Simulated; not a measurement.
# Pb2Fe4O8, a composed functional: a self-consistent calculation at fixed positions

Program: an electronic-structure code (development build), plane waves with its own PAW datasets. The cell is a known structure type with other elements put in, then strained and with its atoms displaced. It was generated, and needn't be a real material.

## Input

Lengths are in Å, energies in eV and positions fractional. Keys for the starting density, mixing and convergence are left out.

```yaml
crystal:
  lattice:
    - [-0.004692, 4.350889, 4.340835]
    - [4.378174, -0.032065, 4.368209]
    - [4.370476, 4.370564, -0.024367]
  atoms:
    - { symbol: Pb, position: [0.105861, 0.132517, 0.131958] }
    - { symbol: Pb, position: [0.854732, 0.895092, 0.886951] }
    - { symbol: Fe, position: [0.50347, 0.495797, 0.490287] }
    - { symbol: Fe, position: [0.97886, 0.511257, 0.48831] }
    - { symbol: Fe, position: [0.504117, 0.508661, 0.9612] }
    - { symbol: Fe, position: [0.496998, 0.992337, 0.498493] }
    - { symbol: O, position: [0.255637, 0.228353, 0.223863] }
    - { symbol: O, position: [0.236988, 0.772504, 0.72724] }
    - { symbol: O, position: [0.268407, 0.223438, 0.750486] }
    - { symbol: O, position: [0.745213, 0.23676, 0.7629] }
    - { symbol: O, position: [0.755453, 0.247407, 0.242219] }
    - { symbol: O, position: [0.765693, 0.731179, 0.770965] }
    - { symbol: O, position: [0.253717, 0.752758, 0.241668] }
    - { symbol: O, position: [0.768412, 0.758177, 0.247104] }
kpoints:
  mp_grid: { grid: [4, 4, 4], shift: [0.5, 0.5, 0.5] }
magnetization:
  spin_polarized: false
scf:
  occupations: { method: cold, width: 0.0172 }
  lower_state_search: "off"
hamiltonian:
  pseudopotentials: { kind: paw }
  xc: { exchange: r2scan, correlation: pbe }
basis:
  ecutwfc: 500
```

## Result

- Free energy: -46308.5988 eV per cell, -3307.7571 eV per atom (its zero depends on the PAW datasets)
- Energy extrapolated to zero smearing: -46308.5988 eV per cell
- Valence electrons: 140
- k-points at the start of the run: 32
- Spin: not polarised

Electrons near each atom are the smooth valence density's integral over a sphere (radii in Å: Pb 1.40, Fe 1.40, O 0.95). The spheres may overlap, only waves up to 11 Å⁻¹ are summed, and the values aren't ionic charges.

| Atom | Electrons |
|---|---|
| Pb 1 | 13.77 |
| Pb 2 | 13.57 |
| Fe 3 | 15.20 |
| Fe 4 | 15.27 |
| Fe 5 | 15.26 |
| Fe 6 | 15.33 |
| O 7 | 5.94 |
| O 8 | 5.77 |
| O 9 | 5.74 |
| O 10 | 5.95 |
| O 11 | 5.89 |
| O 12 | 5.79 |
| O 13 | 5.75 |
| O 14 | 5.87 |

Long-wave Fourier components of the smooth valence density, as its integral over the cell times exp(-iG·r), in electrons:

| h k l | d, Å | Re | Im |
|---|---|---|---|
| 0 1 0 | 5.076 | -9.40 | 0.76 |
| 0 0 1 | 5.064 | -10.9 | 0.45 |
| 1 0 0 | 5.034 | -12.3 | 3.97 |
| 1 1 1 | 5.026 | 11.8 | 4.28 |
| 0 1 1 | 4.377 | 1.46 | -3.24 |
| 1 0 1 | 4.377 | 0.83 | -3.94 |
| 1 1 0 | 4.367 | 0.76 | -2.78 |
| 0 1 -1 | 3.110 | 15.5 | -0.87 |
| 1 -1 0 | 3.099 | 14.9 | -2.97 |
| 1 2 1 | 3.092 | -15.3 | 4.48 |
| 1 1 2 | 3.090 | -16.3 | 2.81 |
| 1 0 -1 | 3.090 | 15.3 | 5.54 |
| 2 1 1 | 3.073 | -15.4 | 1.44 |
| 1 -1 1 | 2.649 | 32.4 | 6.61 |

This state isn't known to be the ground state.
